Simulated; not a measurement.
# O3LaV, a composed functional: a self-consistent calculation at fixed positions

Program: an electronic-structure code (development build), plane waves with its own PAW datasets. The cell matches entry 4124856 of the Crystallography Open Database, at 1.013 times its volume per atom.

## Input

Lengths are in Å, energies in eV and positions fractional. Keys for the starting density, mixing and convergence are left out.

```yaml
crystal:
  lattice:
    - [3.926935, 0.0, 0.0]
    - [0.0, 3.926935, 0.0]
    - [0.0, 0.0, 3.926935]
  atoms:
    - { symbol: O, position: [0.5, 0.5, 0.0] }
    - { symbol: O, position: [0.0, 0.5, 0.5] }
    - { symbol: O, position: [0.5, 0.0, 0.5] }
    - { symbol: La, position: [0.0, 0.0, 0.0] }
    - { symbol: V, position: [0.5, 0.5, 0.5], spin: 2.0 }
kpoints:
  mp_grid: { grid: [5, 5, 5], shift: [0, 0, 0] }
magnetization:
  spin_polarized: true
scf:
  occupations: { method: methfessel_paxton, width: 0.0164 }
hamiltonian:
  pseudopotentials: { kind: paw }
  xc:
    exchange: pbe
    correlation: pbe
    exx: { coeff: 0.233, omega: 0.111 }
basis:
  ecutwfc: 420
```

## Result

- Free energy: -10874.9814 eV per cell, -2174.9963 eV per atom (its zero depends on the PAW datasets)
- Energy extrapolated to zero smearing: -10874.9814 eV per cell
- Valence electrons: 42
- k-points at the start of the run: 10
- Spin: collinear
- Total spin moment of the cell: about 2.0 μB

Electrons near each atom are the smooth valence density's integral over a sphere (radii in Å: O 0.95, La 1.40, V 1.40). The spheres may overlap, only waves up to 11 Å⁻¹ are summed, and the values aren't ionic charges. The spin moments are the program's own, from other spheres that don't overlap.

| Atom | Electrons | Spin moment, μB |
|---|---|---|
| O 1 | 5.78 | 0.02 |
| O 2 | 5.78 | 0.02 |
| O 3 | 5.78 | 0.02 |
| La 4 | 8.01 | 0.02 |
| V 5 | 13.23 | 1.48 |

Long-wave Fourier components of the smooth valence density, as the integral over the cell of the density times exp(-iG·r), in electrons:

| h k l | d, Å | Re | Im |
|---|---|---|---|
| 0 0 1 | 3.927 | -9.14 | 0.00 |
| 0 1 0 | 3.927 | -9.14 | 0.00 |
| 1 0 0 | 3.927 | -9.14 | 0.00 |
| 0 1 1 | 2.777 | 6.99 | 0.00 |
| 0 1 -1 | 2.777 | 6.88 | 0.00 |
| 1 0 1 | 2.777 | 6.88 | 0.00 |
| 1 0 -1 | 2.777 | 6.99 | 0.00 |
| 1 1 0 | 2.777 | 6.88 | 0.00 |
| 1 -1 0 | 2.777 | 6.99 | 0.00 |
| 1 1 1 | 2.267 | 6.37 | 0.00 |
| 1 1 -1 | 2.267 | 6.37 | 0.00 |
| 1 -1 1 | 2.267 | 6.37 | 0.00 |
| 1 -1 -1 | 2.267 | 6.28 | 0.00 |
| 0 0 2 | 1.964 | 15.8 | 0.00 |

This state isn't known to be the ground state. A hybrid can settle in a wrong state on a partly filled d or f shell, so these values are doubtful.
